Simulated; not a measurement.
# Ni2O2, LDA: a self-consistent calculation at fixed positions

Program: an electronic-structure code (development build), plane waves with its own PAW datasets. The cell is a known structure type with other elements put in, at an estimated volume. It was generated, and needn't be a real material.

## Input

Lengths are in Å, energies in eV and positions fractional. Keys for the starting density, mixing and convergence are left out.

```yaml
crystal:
  lattice:
    - [4.09908989, 2.04954494, 2.04954494]
    - [2.04954494, 4.09908989, 2.04954494]
    - [2.04954494, 2.04954494, 4.09908989]
  atoms:
    - { symbol: Ni, position: [0.0, 0.0, 0.0], spin: 2.0 }
    - { symbol: Ni, position: [0.5, 0.5, 0.5], spin: -2.0 }
    - { symbol: O, position: [0.25, 0.25, 0.25] }
    - { symbol: O, position: [0.75, 0.75, 0.75] }
kpoints:
  mp_grid: { grid: [7, 7, 7], shift: [0.0, 0.0, 0.0] }
magnetization:
  spin_polarized: true
scf:
  occupations: { method: fermi_dirac }
hamiltonian:
  pseudopotentials: { kind: paw }
  xc: lda
basis:
  ecutwfc: 420
```

## Result

- Free energy: -12654.5646 eV per cell, -3163.6411 eV per atom (its zero depends on the PAW datasets)
- Energy extrapolated to zero smearing: -12654.5547 eV per cell
- Valence electrons: 48
- k-points at the start of the run: 44
- Spin: collinear
- Total spin moment of the cell: about 0.0 μB

Electrons near each atom are the smooth valence density's integral over a sphere (radii in Å: Ni 1.38, O 0.95). The spheres may overlap, only waves up to 11 Å⁻¹ are summed, and the values aren't ionic charges. The spin moments are the program's own, from other spheres that don't overlap.

| Atom | Electrons | Spin moment, μB |
|---|---|---|
| Ni 1 | 17.98 | 1.15 |
| Ni 2 | 17.98 | -1.15 |
| O 3 | 5.64 | 0.00 |
| O 4 | 5.64 | 0.00 |

Long-wave Fourier components of the smooth valence density, as its integral over the cell times exp(-iG·r), in electrons:

| h k l | d, Å | Re | Im |
|---|---|---|---|
| 1 0 1 | 2.367 | 16.5 | 0.00 |
| 0 1 1 | 2.367 | 16.5 | 0.00 |
| 1 1 0 | 2.367 | 16.5 | 0.00 |
| 2 2 2 | 2.367 | 16.5 | 0.00 |
| 2 1 1 | 2.050 | 27.6 | 0.00 |
| 1 1 2 | 2.050 | 27.6 | 0.00 |
| 1 2 1 | 2.050 | 27.6 | 0.00 |
| 0 1 -1 | 1.449 | 18.3 | 0.00 |
| 1 0 -1 | 1.449 | 18.3 | 0.00 |
| 1 -1 0 | 1.449 | 18.3 | 0.00 |
| 3 3 2 | 1.449 | 18.3 | 0.00 |
| 3 2 3 | 1.449 | 18.3 | 0.00 |
| 2 3 3 | 1.449 | 18.3 | 0.00 |
| 0 0 2 | 1.236 | 9.72 | 0.00 |

This state isn't known to be the ground state.
